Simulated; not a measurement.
# O6Ti2Co2, PBE: a self-consistent calculation at fixed positions

Program: an electronic-structure code (development build), plane waves with its own PAW datasets. The cell is strained, with displaced atoms. It was generated, and needn't be a real material.

## Input

Lengths are in Å, energies in eV and positions fractional. Keys for the starting density, mixing and convergence are left out.

```yaml
crystal:
  lattice:
    - [2.327041, -4.497165, -0.002229]
    - [0.004137, 2.85359, -4.184386]
    - [3.158306, 4.495602, -0.004273]
  atoms:
    - { symbol: O, position: [0.485673, 0.732624, 0.633805] }
    - { symbol: O, position: [0.278192, 0.130187, 0.641223] }
    - { symbol: O, position: [0.883182, 0.513558, 0.643059] }
    - { symbol: O, position: [0.516197, 0.282135, 0.362492] }
    - { symbol: O, position: [0.712959, 0.856295, 0.360996] }
    - { symbol: O, position: [0.122234, 0.483925, 0.360979] }
    - { symbol: Ti, position: [0.150498, 0.844956, 0.459526] }
    - { symbol: Ti, position: [0.851367, 0.144491, 0.557379] }
    - { symbol: Co, position: [0.359729, 0.665578, 0.05591] }
    - { symbol: Co, position: [0.642114, 0.351721, 0.944982] }
kpoints:
  mp_grid: { grid: [4, 4, 4], shift: [0.5, 0.5, 0.5] }
magnetization:
  spin_polarized: false
scf:
  occupations: { method: fermi_dirac }
  lower_state_search: "off"
hamiltonian:
  pseudopotentials: { kind: paw }
  xc: pbe
basis:
  ecutwfc: 420
```

## Result

- Free energy: -18649.6625 eV per cell, -1864.9663 eV per atom (its zero depends on the PAW datasets)
- Energy extrapolated to zero smearing: -18649.4443 eV per cell
- Valence electrons: 94
- k-points at the start of the run: 32
- Spin: not polarised

Electrons near each atom are the smooth valence density's integral over a sphere (radii in Å: O 0.95, Ti 1.40, Co 1.39). The spheres may overlap, only waves up to 11 Å⁻¹ are summed, and the values aren't ionic charges.

| Atom | Electrons |
|---|---|
| O 1 | 5.77 |
| O 2 | 5.73 |
| O 3 | 5.75 |
| O 4 | 5.70 |
| O 5 | 5.71 |
| O 6 | 5.72 |
| Ti 7 | 12.89 |
| Ti 8 | 12.50 |
| Co 9 | 16.38 |
| Co 10 | 16.27 |

Long-wave Fourier components of the smooth valence density, as the integral over the cell of the density times exp(-iG·r), in electrons:

| h k l | d, Å | Re | Im |
|---|---|---|---|
| 0 0 1 | 4.646 | -10.7 | 0.89 |
| 1 -1 -1 | 4.186 | -11.6 | -0.43 |
| 0 1 0 | 4.184 | -10.5 | 1.49 |
| 1 0 0 | 4.182 | -12.5 | -0.09 |
| 1 0 -1 | 3.715 | -14.3 | -0.53 |
| 0 1 1 | 3.714 | -11.0 | 0.72 |
| 1 -1 0 | 3.708 | -13.4 | -0.11 |
| 1 -1 -2 | 2.731 | -26.3 | -1.96 |
| 0 1 -1 | 2.728 | -25.3 | -0.65 |
| 1 0 1 | 2.726 | -26.1 | 1.25 |
| 1 1 0 | 2.533 | 24.0 | -1.55 |
| 1 -2 -1 | 2.532 | 25.4 | 1.91 |
| 2 -1 -1 | 2.532 | 24.7 | 1.22 |
| 1 0 -2 | 2.354 | 3.63 | 0.23 |

This state isn't known to be the ground state. Spin polarisation was switched off, and a magnetic state may lie much lower.
